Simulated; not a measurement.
# Pb3F8Ni2, a composed functional +U: a self-consistent calculation at fixed positions

Program: an electronic-structure code (development build), plane waves with its own PAW datasets. The cell is a known structure type with other elements put in, at an estimated volume. It was generated, and needn't be a real material.

## Input

Lengths are in Å, energies in eV and positions fractional. Keys for the starting density, mixing and convergence are left out.

```yaml
crystal:
  lattice:
    - [2.420314, -2.33481261, -5.19739097]
    - [0.0, 3.36292993, -5.19739097]
    - [5.49648059, 2.33481261, 5.19739097]
  atoms:
    - { symbol: Pb, position: [0.0, 0.0, 0.0] }
    - { symbol: F, position: [0.335, 0.335, 0.005] }
    - { symbol: F, position: [0.665, 0.665, 0.995] }
    - { symbol: F, position: [0.282, 0.282, 0.314] }
    - { symbol: F, position: [0.75, 0.282, 0.314] }
    - { symbol: F, position: [0.282, 0.75, 0.314] }
    - { symbol: F, position: [0.718, 0.718, 0.686] }
    - { symbol: F, position: [0.718, 0.25, 0.686] }
    - { symbol: F, position: [0.25, 0.718, 0.686] }
    - { symbol: Pb, position: [0.208, 0.208, 0.624] }
    - { symbol: Pb, position: [0.792, 0.792, 0.376] }
    - { symbol: Ni, position: [0.412, 0.412, 0.236] }
    - { symbol: Ni, position: [0.588, 0.588, 0.764] }
kpoints:
  mp_grid: { grid: [4, 4, 3], shift: [0.0, 0.0, 0.5] }
magnetization:
  spin_polarized: false
scf:
  occupations: { method: fermi_dirac }
  lower_state_search: "off"
hamiltonian:
  pseudopotentials: { kind: paw }
  xc: { exchange: pbe, correlation: none }
  hubbard:
    projectors: all-electron-ortho-atomic
    sites: [{ species: Ni, l: d, u_eff: 1.05 }]
basis:
  ecutwfc: 420
```

## Result

- Free energy: -53306.8251 eV per cell, -4100.5250 eV per atom (its zero depends on the PAW datasets)
- Energy extrapolated to zero smearing: -53306.5498 eV per cell
- Valence electrons: 134
- k-points at the start of the run: 17
- Spin: not polarised

Electrons near each atom are the smooth valence density's integral over a sphere (radii in Å: Pb 1.40, F 0.96, Ni 1.38). The spheres may overlap, only waves up to 11 Å⁻¹ are summed, and the values aren't ionic charges.

| Atom | Electrons |
|---|---|
| Pb 1 | 11.64 |
| F 2 | 6.80 |
| F 3 | 6.80 |
| F 4 | 6.71 |
| F 5 | 6.71 |
| F 6 | 6.71 |
| F 7 | 6.71 |
| F 8 | 6.71 |
| F 9 | 6.71 |
| Pb 10 | 11.70 |
| Pb 11 | 11.70 |
| Ni 12 | 19.75 |
| Ni 13 | 19.75 |

Eigenvalues of the Hubbard occupation matrices (for one spin):

- Ni 12 3d: 0.62 0.81 0.81 0.99 0.99
- Ni 13 3d: 0.62 0.81 0.81 0.99 0.99

Long-wave Fourier components of the smooth valence density, as its integral over the cell times exp(-iG·r), in electrons:

| h k l | d, Å | Re | Im |
|---|---|---|---|
| 0 0 1 | 7.064 | -4.54 | 0.00 |
| 0 1 0 | 5.197 | -22.7 | 0.00 |
| 1 0 0 | 5.197 | -22.7 | 0.00 |
| 1 1 -1 | 5.197 | -22.7 | 0.00 |
| 1 1 0 | 4.784 | 13.7 | 0.00 |
| 0 1 -1 | 4.784 | 13.7 | 0.00 |
| 1 0 -1 | 4.784 | 13.7 | 0.00 |
| 0 1 1 | 3.768 | -15.1 | 0.00 |
| 1 0 1 | 3.768 | -15.1 | 0.00 |
| 1 1 -2 | 3.768 | -15.1 | 0.00 |
| 0 0 2 | 3.532 | -32.4 | 0.00 |
| 1 1 1 | 3.325 | 40.0 | 0.00 |
| 1 0 -2 | 3.325 | 40.0 | 0.00 |
| 0 1 -2 | 3.325 | 40.0 | 0.00 |

This state isn't known to be the ground state.
